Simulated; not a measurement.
# NbCrF6, r2SCAN: a self-consistent calculation at fixed positions

Program: an electronic-structure code (development build), plane waves with its own PAW datasets. The cell is strained, with displaced atoms. It was generated, and needn't be a real material.

## Input

Lengths are in Å, energies in eV and positions fractional. Keys for the starting density, mixing and convergence are left out.

```yaml
crystal:
  lattice:
    - [0.028915, 5.730471, 0.031147]
    - [5.730107, 0.028915, 0.18857]
    - [2.735655, 2.855932, -4.05729]
  atoms:
    - { symbol: Nb, position: [0.998464, 0.989604, 0.985544] }
    - { symbol: Cr, position: [0.509029, 0.484639, 0.014421] }
    - { symbol: F, position: [0.250488, 0.260397, 0.987406] }
    - { symbol: F, position: [0.220802, 0.762088, 0.990081] }
    - { symbol: F, position: [0.762599, 0.754537, 0.004744] }
    - { symbol: F, position: [0.751943, 0.244607, 0.987037] }
    - { symbol: F, position: [0.25581, 0.224329, 0.532523] }
    - { symbol: F, position: [0.778324, 0.794462, 0.418897] }
kpoints:
  mp_grid: { grid: [4, 4, 4], shift: [0.5, 0.0, 0.0] }
magnetization:
  spin_polarized: false
scf:
  occupations: { method: fermi_dirac }
  lower_state_search: "off"
hamiltonian:
  pseudopotentials: { kind: paw }
  xc: r2scan
basis:
  ecutwfc: 500
```

## Result

- Free energy: -12807.5853 eV per cell, -1600.9482 eV per atom (its zero depends on the PAW datasets)
- Energy extrapolated to zero smearing: -12807.4621 eV per cell
- Valence electrons: 69
- k-points at the start of the run: 32
- Spin: not polarised

Electrons near each atom are the smooth valence density's integral over a sphere (radii in Å: Nb 1.40, Cr 1.40, F 0.96). The spheres may overlap, only waves up to 11 Å⁻¹ are summed, and the values aren't ionic charges.

| Atom | Electrons |
|---|---|
| Nb 1 | 12.56 |
| Cr 2 | 13.12 |
| F 3 | 6.74 |
| F 4 | 6.82 |
| F 5 | 6.82 |
| F 6 | 6.78 |
| F 7 | 6.79 |
| F 8 | 6.82 |

Long-wave Fourier components of the smooth valence density, as its integral over the cell times exp(-iG·r), in electrons:

| h k l | d, Å | Re | Im |
|---|---|---|---|
| 0 1 0 | 4.869 | 1.17 | -0.81 |
| 1 0 0 | 4.743 | 0.47 | 0.67 |
| 1 0 1 | 4.696 | 3.82 | 2.91 |
| 0 1 1 | 4.572 | 0.68 | 1.45 |
| 0 0 1 | 4.160 | 32.8 | -0.81 |
| 1 1 1 | 4.068 | 31.4 | 3.14 |
| 1 -1 0 | 4.029 | 31.5 | -3.95 |
| 1 1 0 | 2.992 | 5.54 | 4.32 |
| 1 -1 1 | 2.954 | 6.26 | -4.66 |
| 2 0 1 | 2.865 | 4.79 | -3.75 |
| 0 2 1 | 2.860 | 4.52 | 3.16 |
| 1 -1 -1 | 2.838 | 5.15 | 0.03 |
| 1 1 2 | 2.831 | 5.23 | 1.56 |
| 0 1 -1 | 2.564 | -8.33 | -0.55 |

This state isn't known to be the ground state.
